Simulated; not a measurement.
# O2Nd2F2, PBE: a self-consistent calculation at fixed positions

Program: an electronic-structure code (development build), plane waves with its own PAW datasets. The cell is strained, with displaced atoms. It was generated, and needn't be a real material.

## Input

Lengths are in Å, energies in eV and positions fractional. Keys for the starting density, mixing and convergence are left out.

```yaml
crystal:
  lattice:
    - [2.013886, 3.403982, -0.028067]
    - [-2.003679, 3.398089, -0.063808]
    - [0.055797, -2.355216, 6.491788]
  atoms:
    - { symbol: O, position: [0.109091, 0.156589, 0.385237] }
    - { symbol: O, position: [0.879054, 0.859297, 0.663581] }
    - { symbol: Nd, position: [0.251662, 0.229477, 0.746604] }
    - { symbol: Nd, position: [0.730082, 0.817519, 0.305986] }
    - { symbol: F, position: [0.361968, 0.350643, 0.117328] }
    - { symbol: F, position: [0.594549, 0.638457, 0.893342] }
kpoints:
  mp_grid: { grid: [5, 5, 3], shift: [0.5, 0.5, 0.5] }
magnetization:
  spin_polarized: false
scf:
  occupations: { method: fermi_dirac }
  lower_state_search: "off"
hamiltonian:
  pseudopotentials: { kind: paw }
  xc: pbe
basis:
  ecutwfc: 420
```

## Result

- Free energy: -17421.7059 eV per cell, -2903.6177 eV per atom (its zero depends on the PAW datasets)
- Energy extrapolated to zero smearing: -17421.1327 eV per cell
- Valence electrons: 54
- k-points at the start of the run: 38
- Spin: not polarised

Electrons near each atom are the smooth valence density's integral over a sphere (radii in Å: O 0.95, Nd 1.40, F 0.96). The spheres may overlap, only waves up to 11 Å⁻¹ are summed, and the values aren't ionic charges.

| Atom | Electrons |
|---|---|
| O 1 | 5.70 |
| O 2 | 5.69 |
| Nd 3 | 11.58 |
| Nd 4 | 11.57 |
| F 5 | 6.72 |
| F 6 | 6.73 |

Long-wave Fourier components of the smooth valence density, as its integral over the cell times exp(-iG·r), in electrons:

| h k l | d, Å | Re | Im |
|---|---|---|---|
| 0 0 1 | 6.459 | -1.32 | 1.51 |
| 1 0 0 | 3.411 | -2.24 | -0.96 |
| 0 1 0 | 3.383 | 2.75 | -1.14 |
| 1 1 -1 | 3.365 | -0.28 | -0.55 |
| 0 1 -1 | 3.284 | -11.9 | 0.00 |
| 1 0 -1 | 3.260 | -15.0 | -3.32 |
| 0 0 2 | 3.229 | -12.4 | 4.72 |
| 1 1 0 | 3.181 | -15.3 | 1.12 |
| 1 0 1 | 2.820 | -7.23 | -1.40 |
| 1 1 -2 | 2.819 | -6.78 | -2.11 |
| 0 1 1 | 2.774 | -8.72 | -1.55 |
| 0 1 -2 | 2.617 | 0.75 | -0.99 |
| 1 0 -2 | 2.580 | 3.54 | 0.67 |
| 1 1 1 | 2.522 | 4.15 | 0.74 |

This state isn't known to be the ground state.
